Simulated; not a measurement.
# Li4O4, a composed functional: a self-consistent calculation at fixed positions

Program: an electronic-structure code (development build), plane waves with its own PAW datasets. The cell matches entry 2100227 of the Crystallography Open Database, at 0.989 times its volume per atom.

## Input

Lengths are in Å, energies in eV and positions fractional. Keys for the starting density, mixing and convergence are left out.

```yaml
crystal:
  lattice:
    - [3.171586, 0.0, 0.0]
    - [-1.585793, 2.746675, 0.0]
    - [0.0, 0.0, 7.698097]
  atoms:
    - { symbol: Li, position: [0.0, 0.0, 0.0] }
    - { symbol: Li, position: [0.0, 0.0, 0.5] }
    - { symbol: Li, position: [0.3333, 0.6667, 0.25] }
    - { symbol: Li, position: [0.6666, 0.3333, 0.75] }
    - { symbol: O, position: [0.3333, 0.6667, 0.8503] }
    - { symbol: O, position: [0.6666, 0.3333, 0.3503] }
    - { symbol: O, position: [0.3333, 0.6667, 0.6497] }
    - { symbol: O, position: [0.6667, 0.3334, 0.1497] }
kpoints:
  mp_grid: { grid: [7, 7, 3], shift: [0.0, 0.0, 0.0] }
magnetization:
  spin_polarized: false
scf:
  occupations: { method: cold, width: 0.2375 }
  lower_state_search: "off"
hamiltonian:
  pseudopotentials: { kind: paw }
  xc: { exchange: r2scan, correlation: pbesol }
basis:
  ecutwfc: 500
```

## Result

- Free energy: -3103.6024 eV per cell, -387.9503 eV per atom (its zero depends on the PAW datasets)
- Energy extrapolated to zero smearing: -3103.6024 eV per cell
- Valence electrons: 36
- k-points at the start of the run: 74
- Spin: not polarised

Electrons near each atom are the smooth valence density's integral over a sphere (radii in Å: Li 1.40, O 0.95). The spheres may overlap, only waves up to 11 Å⁻¹ are summed, and the values aren't ionic charges.

| Atom | Electrons |
|---|---|
| Li 1 | 3.14 |
| Li 2 | 3.14 |
| Li 3 | 4.05 |
| Li 4 | 4.05 |
| O 5 | 5.69 |
| O 6 | 5.69 |
| O 7 | 5.69 |
| O 8 | 5.69 |

Long-wave Fourier components of the smooth valence density, as its integral over the cell times exp(-iG·r), in electrons:

| h k l | d, Å | Re | Im |
|---|---|---|---|
| 0 0 2 | 3.849 | -6.05 | 0.00 |
| 0 1 0 | 2.747 | -6.50 | 0.00 |
| 1 0 0 | 2.747 | -6.50 | 0.00 |
| 1 -1 0 | 2.747 | -6.50 | 0.00 |
| 0 1 1 | 2.587 | -7.95 | 0.00 |
| 0 1 -1 | 2.587 | 7.95 | 0.00 |
| 1 0 1 | 2.587 | 7.95 | 0.00 |
| 1 0 -1 | 2.587 | -7.95 | 0.00 |
| 1 -1 1 | 2.587 | -7.95 | 0.00 |
| 1 -1 -1 | 2.587 | 7.95 | 0.00 |
| 0 1 2 | 2.236 | 6.84 | 0.00 |
| 0 1 -2 | 2.236 | 6.84 | 0.00 |
| 1 0 2 | 2.236 | 6.84 | 0.00 |
| 1 0 -2 | 2.236 | 6.84 | 0.00 |

This state isn't known to be the ground state.
